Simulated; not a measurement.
# Sc2Si2O7, a composed functional: a self-consistent calculation at fixed positions

Program: an electronic-structure code (development build), plane waves with its own PAW datasets. The cell is strained, with displaced atoms. It was generated, and needn't be a real material.

## Input

Lengths are in Å, energies in eV and positions fractional. Keys for the starting density, mixing and convergence are left out.

```yaml
crystal:
  lattice:
    - [3.01653, 4.342368, -0.120612]
    - [3.218978, -4.497153, -0.0187]
    - [1.121509, 0.029423, -4.823078]
  atoms:
    - { symbol: Sc, position: [0.323499, 0.713464, 0.513887] }
    - { symbol: Sc, position: [0.72454, 0.291157, 0.524147] }
    - { symbol: Si, position: [0.228709, 0.226834, 0.068412] }
    - { symbol: Si, position: [0.776987, 0.779887, 0.935615] }
    - { symbol: O, position: [0.015942, 0.024121, 0.986961] }
    - { symbol: O, position: [0.378872, 0.410358, 0.787932] }
    - { symbol: O, position: [0.598317, 0.601396, 0.258038] }
    - { symbol: O, position: [0.425529, 0.108224, 0.26981] }
    - { symbol: O, position: [0.889807, 0.615832, 0.720785] }
    - { symbol: O, position: [0.5907, 0.88611, 0.709546] }
    - { symbol: O, position: [0.094581, 0.399555, 0.249008] }
kpoints:
  mp_grid: { grid: [4, 4, 4], shift: [0.0, 0.5, 0.0] }
magnetization:
  spin_polarized: false
scf:
  occupations: { method: fermi_dirac, width: 0.014 }
  lower_state_search: "off"
hamiltonian:
  pseudopotentials: { kind: paw }
  xc:
    exchange: { pbe: { weight: 1.0, kappa: 0.786, mu: 0.121 } }
    correlation: pbe
basis:
  ecutwfc: 420
```

## Result

- Free energy: -9380.4641 eV per cell, -852.7695 eV per atom (its zero depends on the PAW datasets)
- Energy extrapolated to zero smearing: -9380.4641 eV per cell
- Valence electrons: 72
- k-points at the start of the run: 32
- Spin: not polarised

Electrons near each atom are the smooth valence density's integral over a sphere (radii in Å: Sc 1.40, Si 1.40, O 0.95). The spheres may overlap, only waves up to 11 Å⁻¹ are summed, and the values aren't ionic charges.

| Atom | Electrons |
|---|---|
| Sc 1 | 10.00 |
| Sc 2 | 9.67 |
| Si 3 | 8.14 |
| Si 4 | 6.44 |
| O 5 | 6.13 |
| O 6 | 5.91 |
| O 7 | 5.76 |
| O 8 | 5.71 |
| O 9 | 5.80 |
| O 10 | 5.81 |
| O 11 | 5.80 |

Long-wave Fourier components of the smooth valence density, as its integral over the cell times exp(-iG·r), in electrons:

| h k l | d, Å | Re | Im |
|---|---|---|---|
| 0 1 0 | 5.108 | -7.31 | 0.08 |
| 1 0 0 | 4.866 | -8.23 | 0.43 |
| 0 0 1 | 4.796 | -9.19 | 1.94 |
| 1 -1 0 | 4.415 | 0.10 | 3.30 |
| 0 1 1 | 3.899 | -0.45 | -2.85 |
| 1 0 1 | 3.853 | 4.00 | -2.67 |
| 1 -1 1 | 3.289 | 19.2 | -0.43 |
| 1 -1 -1 | 3.209 | 19.6 | -1.19 |
| 0 1 -1 | 3.197 | 13.5 | -2.64 |
| 1 0 -1 | 3.100 | 14.3 | -3.29 |
| 1 1 0 | 3.018 | -0.61 | -2.77 |
| 1 1 1 | 2.900 | -13.5 | 3.76 |
| 1 -2 0 | 2.701 | 4.57 | -1.90 |
| 2 -1 0 | 2.593 | 8.48 | -3.10 |

This state isn't known to be the ground state.
